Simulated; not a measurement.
# F6Rb2Th, a composed functional: a self-consistent calculation at fixed positions

Program: an electronic-structure code (development build), plane waves with its own PAW datasets. The cell is strained, with displaced atoms. It was generated, and needn't be a real material.

## Input

Lengths are in Å, energies in eV and positions fractional. Keys for the starting density, mixing and convergence are left out.

```yaml
crystal:
  lattice:
    - [3.206303, 6.266529, -0.132004]
    - [-3.354951, 6.352351, -0.015279]
    - [-0.065264, -0.047544, 3.796513]
  atoms:
    - { symbol: F, position: [0.222153, 0.782264, 0.501459] }
    - { symbol: F, position: [0.772774, 0.008171, 0.497515] }
    - { symbol: F, position: [0.010298, 0.20791, 0.501861] }
    - { symbol: Rb, position: [0.338937, 0.331907, 0.512792] }
    - { symbol: Rb, position: [0.665555, 0.672822, 0.514542] }
    - { symbol: F, position: [0.640331, 0.360721, 0.993422] }
    - { symbol: F, position: [0.349523, 0.007059, 0.005658] }
    - { symbol: F, position: [0.003658, 0.640114, 0.003665] }
    - { symbol: Th, position: [0.99607, 0.003039, 0.000739] }
kpoints:
  mp_grid: { grid: [3, 3, 5], shift: [0.5, 0.5, 0.0] }
magnetization:
  spin_polarized: false
scf:
  occupations: { method: fermi_dirac, width: 0.0258 }
  lower_state_search: "off"
hamiltonian:
  pseudopotentials: { kind: paw }
  xc: { exchange: r2scan, correlation: pbe }
basis:
  ecutwfc: 500
```

## Result

- Free energy: -24673.1066 eV per cell, -2741.4563 eV per atom (its zero depends on the PAW datasets)
- Energy extrapolated to zero smearing: -24673.1066 eV per cell
- Valence electrons: 72
- k-points at the start of the run: 23
- Spin: not polarised

Electrons near each atom are the smooth valence density's integral over a sphere (radii in Å: F 0.96, Rb 1.40, Th 1.40). The spheres may overlap, only waves up to 11 Å⁻¹ are summed, and the values aren't ionic charges.

| Atom | Electrons |
|---|---|
| F 1 | 6.79 |
| F 2 | 6.78 |
| F 3 | 6.77 |
| Rb 4 | 7.50 |
| Rb 5 | 7.49 |
| F 6 | 6.74 |
| F 7 | 6.73 |
| F 8 | 6.73 |
| Th 9 | 8.33 |

Long-wave Fourier components of the smooth valence density, as its integral over the cell times exp(-iG·r), in electrons:

| h k l | d, Å | Re | Im |
|---|---|---|---|
| 1 1 0 | 6.306 | 9.03 | 0.05 |
| 0 1 0 | 5.879 | 9.41 | -0.58 |
| 1 0 0 | 5.758 | 8.23 | -0.54 |
| 0 0 1 | 3.794 | -5.22 | 0.82 |
| 1 2 0 | 3.581 | 3.64 | -6.77 |
| 2 1 0 | 3.499 | 1.98 | 5.25 |
| 1 1 -1 | 3.287 | -0.50 | -0.07 |
| 1 -1 0 | 3.278 | 2.74 | -5.79 |
| 1 0 -1 | 3.232 | 0.51 | 0.54 |
| 0 1 1 | 3.217 | -1.09 | -0.87 |
| 1 1 1 | 3.216 | -0.42 | 0.10 |
| 0 1 -1 | 3.159 | -1.70 | 0.59 |
| 2 2 0 | 3.153 | -2.00 | -0.14 |
| 1 0 1 | 3.108 | -0.34 | -0.50 |

This state isn't known to be the ground state.
